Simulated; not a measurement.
# Cu4Br4Se8, PBE: a self-consistent calculation at fixed positions

Program: an electronic-structure code (development build), plane waves with its own PAW datasets. The cell is a known structure type with other elements put in, then strained and with its atoms displaced. It was generated, and needn't be a real material.

## Input

Lengths are in Å, energies in eV and positions fractional. Keys for the starting density, mixing and convergence are left out.

```yaml
crystal:
  lattice:
    - [6.928209, 0.003006, 0.033282]
    - [0.003348, 7.63653, 0.044864]
    - [-0.883095, 0.04213, 7.657366]
  atoms:
    - { symbol: Cu, position: [0.122713, 0.656394, 0.04141] }
    - { symbol: Cu, position: [0.90731, 0.190369, 0.459685] }
    - { symbol: Cu, position: [0.935862, 0.325385, 0.946361] }
    - { symbol: Cu, position: [0.020893, 0.837765, 0.488472] }
    - { symbol: Br, position: [0.315313, 0.015118, 0.214442] }
    - { symbol: Br, position: [0.649422, 0.565001, 0.274851] }
    - { symbol: Br, position: [0.685923, 0.933889, 0.815904] }
    - { symbol: Br, position: [0.305148, 0.509718, 0.70292] }
    - { symbol: Se, position: [0.175395, 0.397455, 0.270584] }
    - { symbol: Se, position: [0.882574, 0.884839, 0.227237] }
    - { symbol: Se, position: [0.86662, 0.630259, 0.764439] }
    - { symbol: Se, position: [0.099864, 0.098577, 0.803773] }
    - { symbol: Se, position: [0.589873, 0.286875, 0.028878] }
    - { symbol: Se, position: [0.404227, 0.776009, 0.490654] }
    - { symbol: Se, position: [0.43363, 0.691389, 0.008182] }
    - { symbol: Se, position: [0.592192, 0.203947, 0.487436] }
kpoints:
  mp_grid: { grid: [3, 3, 3], shift: [0.0, 0.0, 0.5] }
magnetization:
  spin_polarized: false
scf:
  occupations: { method: fermi_dirac }
  lower_state_search: "off"
hamiltonian:
  pseudopotentials: { kind: paw }
  xc: pbe
basis:
  ecutwfc: 420
```

## Result

- Free energy: -81377.9673 eV per cell, -5086.1230 eV per atom (its zero depends on the PAW datasets)
- Energy extrapolated to zero smearing: -81377.6763 eV per cell
- Valence electrons: 232
- k-points at the start of the run: 14
- Spin: not polarised

Electrons near each atom are the smooth valence density's integral over a sphere (radii in Å: Cu 1.40, Br 1.40, Se 1.40). The spheres may overlap, only waves up to 11 Å⁻¹ are summed, and the values aren't ionic charges.

| Atom | Electrons |
|---|---|
| Cu 1 | 18.42 |
| Cu 2 | 18.24 |
| Cu 3 | 18.22 |
| Cu 4 | 18.38 |
| Br 5 | 5.87 |
| Br 6 | 5.88 |
| Br 7 | 5.88 |
| Br 8 | 5.89 |
| Se 9 | 14.68 |
| Se 10 | 14.88 |
| Se 11 | 14.73 |
| Se 12 | 14.72 |
| Se 13 | 14.65 |
| Se 14 | 14.63 |
| Se 15 | 14.83 |
| Se 16 | 14.75 |

Long-wave Fourier components of the smooth valence density, as its integral over the cell times exp(-iG·r), in electrons:

| h k l | d, Å | Re | Im |
|---|---|---|---|
| 0 0 1 | 7.661 | 6.35 | -11.2 |
| 0 1 0 | 7.636 | -3.10 | 4.99 |
| 1 0 0 | 6.886 | 40.9 | 1.97 |
| 0 1 1 | 5.439 | -33.5 | -0.58 |
| 1 0 -1 | 5.426 | 7.54 | -13.9 |
| 0 1 -1 | 5.378 | -36.4 | 1.40 |
| 1 1 0 | 5.120 | 32.7 | 9.16 |
| 1 -1 0 | 5.109 | -16.2 | 12.6 |
| 1 0 1 | 4.863 | -7.89 | -1.12 |
| 1 -1 -1 | 4.437 | -20.3 | 3.43 |
| 1 1 -1 | 4.410 | -38.4 | -0.49 |
| 1 1 1 | 4.118 | 12.3 | -14.4 |
| 1 -1 1 | 4.086 | -3.56 | 2.60 |
| 0 0 2 | 3.831 | 45.1 | 19.6 |

This state isn't known to be the ground state.
